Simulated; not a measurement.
# Cs2Cr2Cl6, PBE: a self-consistent calculation at fixed positions

Program: an electronic-structure code (development build), plane waves with its own PAW datasets. The cell matches entry 1524914 of the Crystallography Open Database, at 0.982 times its volume per atom.

## Input

Lengths are in Å, energies in eV and positions fractional. Keys for the starting density, mixing and convergence are left out.

```yaml
crystal:
  lattice:
    - [3.605633, 6.24514, 0.0]
    - [-3.605633, 6.24514, 0.0]
    - [0.0, 0.0, 6.185629]
  atoms:
    - { symbol: Cs, position: [0.3333, 0.3334, 0.75] }
    - { symbol: Cs, position: [0.6666, 0.6667, 0.25] }
    - { symbol: Cr, position: [0.0, 0.0, 0.0014] }
    - { symbol: Cr, position: [0.0, 0.0, 0.5014] }
    - { symbol: Cl, position: [0.1572, 0.6856, 0.2772] }
    - { symbol: Cl, position: [0.3144, 0.8428, 0.7772] }
    - { symbol: Cl, position: [0.1572, 0.1572, 0.2772] }
    - { symbol: Cl, position: [0.8428, 0.3144, 0.7772] }
    - { symbol: Cl, position: [0.6856, 0.1572, 0.2772] }
    - { symbol: Cl, position: [0.8428, 0.8428, 0.7772] }
kpoints:
  mp_grid: { grid: [3, 3, 3], shift: [0.0, 0.0, 0.0] }
magnetization:
  spin_polarized: false
scf:
  occupations: { method: fermi_dirac, width: 0.0342 }
  lower_state_search: "off"
hamiltonian:
  pseudopotentials: { kind: paw }
  xc: pbe
basis:
  ecutwfc: 420
```

## Result

- Free energy: -24584.6862 eV per cell, -2458.4686 eV per atom (its zero depends on the PAW datasets)
- Energy extrapolated to zero smearing: -24584.6330 eV per cell
- Valence electrons: 88
- k-points at the start of the run: 10
- Spin: not polarised

Electrons near each atom are the smooth valence density's integral over a sphere (radii in Å: Cs 1.40, Cr 1.40, Cl 1.28). The spheres may overlap, only waves up to 11 Å⁻¹ are summed, and the values aren't ionic charges.

| Atom | Electrons |
|---|---|
| Cs 1 | 6.69 |
| Cs 2 | 6.69 |
| Cr 3 | 13.13 |
| Cr 4 | 13.13 |
| Cl 5 | 6.23 |
| Cl 6 | 6.23 |
| Cl 7 | 6.23 |
| Cl 8 | 6.23 |
| Cl 9 | 6.23 |
| Cl 10 | 6.23 |

Long-wave Fourier components of the smooth valence density, as its integral over the cell times exp(-iG·r), in electrons:

| h k l | d, Å | Re | Im |
|---|---|---|---|
| 1 1 0 | 6.245 | 26.8 | 0.00 |
| 0 1 0 | 6.245 | 26.8 | 0.00 |
| 1 0 0 | 6.245 | 26.8 | 0.00 |
| 1 1 1 | 4.395 | -1.39 | -1.32 |
| 1 1 -1 | 4.395 | 1.39 | -1.32 |
| 0 1 1 | 4.395 | 1.38 | 1.32 |
| 0 1 -1 | 4.395 | -1.38 | 1.33 |
| 1 0 1 | 4.395 | 1.38 | 1.33 |
| 1 0 -1 | 4.395 | -1.38 | 1.32 |
| 1 2 0 | 3.606 | 20.3 | 0.00 |
| 2 1 0 | 3.606 | 20.3 | 0.00 |
| 1 -1 0 | 3.606 | 20.3 | 0.01 |
| 2 2 0 | 3.123 | 4.96 | 0.00 |
| 0 2 0 | 3.123 | 4.96 | 0.00 |

This state isn't known to be the ground state.
